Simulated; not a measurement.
# CaF6Zr, PBE: a self-consistent calculation at fixed positions

Program: an electronic-structure code (development build), plane waves with its own PAW datasets. The cell is a slab in vacuum. It was generated, and needn't be a real material.

## Input

Lengths are in Å, energies in eV and positions fractional. Keys for the starting density, mixing and convergence are left out.

```yaml
crystal:
  lattice:
    - [5.802885, 0.0, 0.0]
    - [-2.855896, -5.001507, 0.0]
    - [0.0, 0.0, 19.52230472]
  atoms:
    - { symbol: Ca, position: [0.457401, 0.537596, 0.40644221] }
    - { symbol: F, position: [0.072546, 0.341241, 0.4634385] }
    - { symbol: F, position: [0.896031, 0.990204, 0.58560994] }
    - { symbol: F, position: [0.890747, 0.487121, 0.58423845] }
    - { symbol: F, position: [0.491021, 0.036351, 0.59355779] }
    - { symbol: F, position: [0.667818, 0.888024, 0.47098043] }
    - { symbol: F, position: [0.669501, 0.390836, 0.47108998] }
    - { symbol: Zr, position: [0.782886, 0.194553, 0.52969215] }
kpoints:
  mp_grid: { grid: [4, 4, 1], shift: [0.0, 0.0, 0.0] }
magnetization:
  spin_polarized: false
scf:
  occupations: { method: fermi_dirac }
hamiltonian:
  pseudopotentials: { kind: paw }
  xc: pbe
basis:
  ecutwfc: 420
efield:
  axis: 3
  dipole_correction: true
```

## Result

- Free energy: -10857.9589 eV per cell, -1357.2449 eV per atom (its zero depends on the PAW datasets)
- Energy extrapolated to zero smearing: -10857.8895 eV per cell
- Valence electrons: 64
- k-points at the start of the run: 10
- Spin: not polarised

Electrons near each atom are the smooth valence density's integral over a sphere (radii in Å: Ca 1.40, F 0.96, Zr 1.40). The spheres may overlap, only waves up to 11 Å⁻¹ are summed, and the values aren't ionic charges.

| Atom | Electrons |
|---|---|
| Ca 1 | 8.47 |
| F 2 | 6.78 |
| F 3 | 6.67 |
| F 4 | 6.76 |
| F 5 | 6.67 |
| F 6 | 6.79 |
| F 7 | 6.78 |
| Zr 8 | 11.41 |

Long-wave Fourier components of the smooth valence density, as its integral over the cell times exp(-iG·r), in electrons:

| h k l | d, Å | Re | Im |
|---|---|---|---|
| 0 0 1 | 19.522 | -57.9 | 3.96 |
| 0 0 2 | 9.761 | 42.1 | -6.39 |
| 0 0 3 | 6.507 | -21.8 | 5.86 |
| 1 0 0 | 5.039 | -2.20 | 22.8 |
| 0 1 0 | 5.002 | -1.59 | -13.3 |
| 1 -1 0 | 5.000 | -7.69 | 12.7 |
| 0 0 4 | 4.881 | 3.27 | -2.00 |
| 1 0 1 | 4.879 | -3.67 | -16.0 |
| 1 0 -1 | 4.879 | 6.44 | -27.3 |
| 0 1 1 | 4.845 | 3.44 | 21.8 |
| 0 1 -1 | 4.845 | -0.59 | 4.05 |
| 1 -1 1 | 4.843 | 11.2 | -20.1 |
| 1 -1 -1 | 4.843 | 3.83 | -3.94 |
| 1 0 2 | 4.478 | 8.97 | 8.78 |

This state isn't known to be the ground state.
